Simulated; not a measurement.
# S8Tb4K2Cu2, PBE: a self-consistent calculation at fixed positions

Program: an electronic-structure code (development build), plane waves with its own PAW datasets. The cell is strained, with displaced atoms. It was generated, and needn't be a real material.

## Input

Lengths are in Å, energies in eV and positions fractional. Keys for the starting density, mixing and convergence are left out.

```yaml
crystal:
  lattice:
    - [3.974185, -0.043983, -0.034985]
    - [2.061495, -6.738606, -0.217969]
    - [0.120882, -0.409493, -13.637656]
  atoms:
    - { symbol: S, position: [0.382335, 0.099524, 0.770766] }
    - { symbol: S, position: [0.47053, 0.860287, 0.236653] }
    - { symbol: Tb, position: [0.264593, 0.294176, 0.940142] }
    - { symbol: Tb, position: [0.625783, 0.773676, 0.442858] }
    - { symbol: Tb, position: [0.608731, 0.757838, 0.074218] }
    - { symbol: Tb, position: [0.44617, 0.228933, 0.571685] }
    - { symbol: K, position: [0.086701, 0.753884, 0.75188] }
    - { symbol: K, position: [0.917973, 0.225547, 0.241404] }
    - { symbol: Cu, position: [0.850243, 0.334867, 0.741835] }
    - { symbol: Cu, position: [0.180554, 0.655987, 0.23736] }
    - { symbol: S, position: [0.327673, 0.485654, 0.374283] }
    - { symbol: S, position: [0.724989, 0.53074, 0.897468] }
    - { symbol: S, position: [0.745774, 0.554734, 0.606535] }
    - { symbol: S, position: [0.175813, 0.485657, 0.096272] }
    - { symbol: S, position: [0.948242, 0.99783, 0.02177] }
    - { symbol: S, position: [0.009592, 0.045739, 0.509965] }
kpoints:
  mp_grid: { grid: [5, 3, 2], shift: [0.0, 0.0, 0.0] }
magnetization:
  spin_polarized: false
scf:
  occupations: { method: fermi_dirac }
  lower_state_search: "off"
hamiltonian:
  pseudopotentials: { kind: paw }
  xc: pbe
basis:
  ecutwfc: 420
```

## Result

- Free energy: -63318.5244 eV per cell, -3957.4078 eV per atom (its zero depends on the PAW datasets)
- Energy extrapolated to zero smearing: -63316.9321 eV per cell
- Valence electrons: 180
- k-points at the start of the run: 16
- Spin: not polarised

Electrons near each atom are the smooth valence density's integral over a sphere (radii in Å: S 1.32, Tb 1.40, K 1.40, Cu 1.40). The spheres may overlap, only waves up to 11 Å⁻¹ are summed, and the values aren't ionic charges.

| Atom | Electrons |
|---|---|
| S 1 | 5.35 |
| S 2 | 5.61 |
| Tb 3 | 17.04 |
| Tb 4 | 16.82 |
| Tb 5 | 17.14 |
| Tb 6 | 16.95 |
| K 7 | 7.87 |
| K 8 | 7.87 |
| Cu 9 | 18.54 |
| Cu 10 | 18.98 |
| S 11 | 5.39 |
| S 12 | 5.49 |
| S 13 | 5.39 |
| S 14 | 5.51 |
| S 15 | 5.38 |
| S 16 | 5.52 |

Long-wave Fourier components of the smooth valence density, as its integral over the cell times exp(-iG·r), in electrons:

| h k l | d, Å | Re | Im |
|---|---|---|---|
| 0 0 1 | 13.618 | 2.86 | -0.70 |
| 0 0 2 | 6.809 | -1.05 | -10.8 |
| 0 1 0 | 6.706 | -19.4 | 1.48 |
| 0 1 1 | 6.164 | 37.7 | 0.86 |
| 0 1 -1 | 5.879 | -52.6 | 2.93 |
| 0 1 2 | 4.927 | 17.7 | -3.90 |
| 0 1 -2 | 4.642 | 13.2 | 2.21 |
| 0 0 3 | 4.539 | -4.74 | -0.17 |
| 0 1 3 | 3.868 | 23.0 | -15.6 |
| 1 1 0 | 3.832 | -17.6 | -6.24 |
| 1 0 0 | 3.788 | -7.28 | -2.90 |
| 1 1 1 | 3.721 | 3.90 | -8.49 |
| 0 1 -3 | 3.659 | -33.8 | -4.30 |
| 1 1 -1 | 3.657 | -15.7 | 0.52 |

This state isn't known to be the ground state.
